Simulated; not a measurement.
# Pt4Ge4, a composed functional: a self-consistent calculation at fixed positions

Program: an electronic-structure code (development build), plane waves with its own PAW datasets. The cell is disordered. It was generated, and needn't be a real material.

## Input

Lengths are in Å, energies in eV and positions fractional. Keys for the starting density, mixing and convergence are left out.

```yaml
crystal:
  lattice:
    - [5.107871, -0.477106, -0.068709]
    - [-0.711459, 5.533197, 0.489362]
    - [0.692187, 0.604969, 4.983028]
  atoms:
    - { symbol: Pt, position: [0.030752, 0.25279, 0.057162] }
    - { symbol: Pt, position: [0.078147, 0.733024, 0.791762] }
    - { symbol: Pt, position: [0.239894, 0.621587, 0.31003] }
    - { symbol: Pt, position: [0.599742, 0.76586, 0.649938] }
    - { symbol: Ge, position: [0.45144, 0.142142, 0.373754] }
    - { symbol: Ge, position: [0.992196, 0.166435, 0.579666] }
    - { symbol: Ge, position: [0.56922, 0.189574, 0.867961] }
    - { symbol: Ge, position: [0.737708, 0.58191, 0.238607] }
kpoints:
  mp_grid: { grid: [4, 4, 4], shift: [0.5, 0.5, 0.5] }
magnetization:
  spin_polarized: false
scf:
  occupations: { method: fermi_dirac }
  lower_state_search: "off"
hamiltonian:
  pseudopotentials: { kind: paw }
  xc: { exchange: r2scan, correlation: pbesol }
basis:
  ecutwfc: 500
```

## Result

- Free energy: -67433.4152 eV per cell, -8429.1769 eV per atom (its zero depends on the PAW datasets)
- Energy extrapolated to zero smearing: -67433.3567 eV per cell
- Valence electrons: 128
- k-points at the start of the run: 32
- Spin: not polarised

Electrons near each atom are the smooth valence density's integral over a sphere (radii in Å: Pt 1.40, Ge 1.40). The spheres may overlap, only waves up to 11 Å⁻¹ are summed, and the values aren't ionic charges.

| Atom | Electrons |
|---|---|
| Pt 1 | 17.07 |
| Pt 2 | 17.10 |
| Pt 3 | 17.10 |
| Pt 4 | 17.13 |
| Ge 5 | 13.11 |
| Ge 6 | 13.23 |
| Ge 7 | 12.93 |
| Ge 8 | 13.03 |

Long-wave Fourier components of the smooth valence density, as its integral over the cell times exp(-iG·r), in electrons:

| h k l | d, Å | Re | Im |
|---|---|---|---|
| 0 1 0 | 5.332 | -3.73 | 0.34 |
| 1 0 0 | 4.941 | 5.41 | -2.06 |
| 0 0 1 | 4.915 | -6.36 | 1.46 |
| 1 -1 0 | 4.173 | -9.34 | 5.81 |
| 0 1 1 | 4.084 | -13.9 | 6.65 |
| 1 0 1 | 3.800 | 3.55 | 5.48 |
| 0 1 -1 | 3.276 | 1.78 | -27.7 |
| 1 1 0 | 3.248 | -4.90 | -2.24 |
| 1 -1 -1 | 3.239 | -4.46 | -6.62 |
| 1 0 -1 | 3.236 | 17.7 | -1.36 |
| 1 -1 1 | 3.126 | -7.77 | -7.50 |
| 1 1 1 | 3.065 | -5.58 | 8.54 |
| 0 2 0 | 2.666 | -36.4 | -39.8 |
| 1 -2 0 | 2.633 | -3.54 | -0.66 |

This state isn't known to be the ground state.
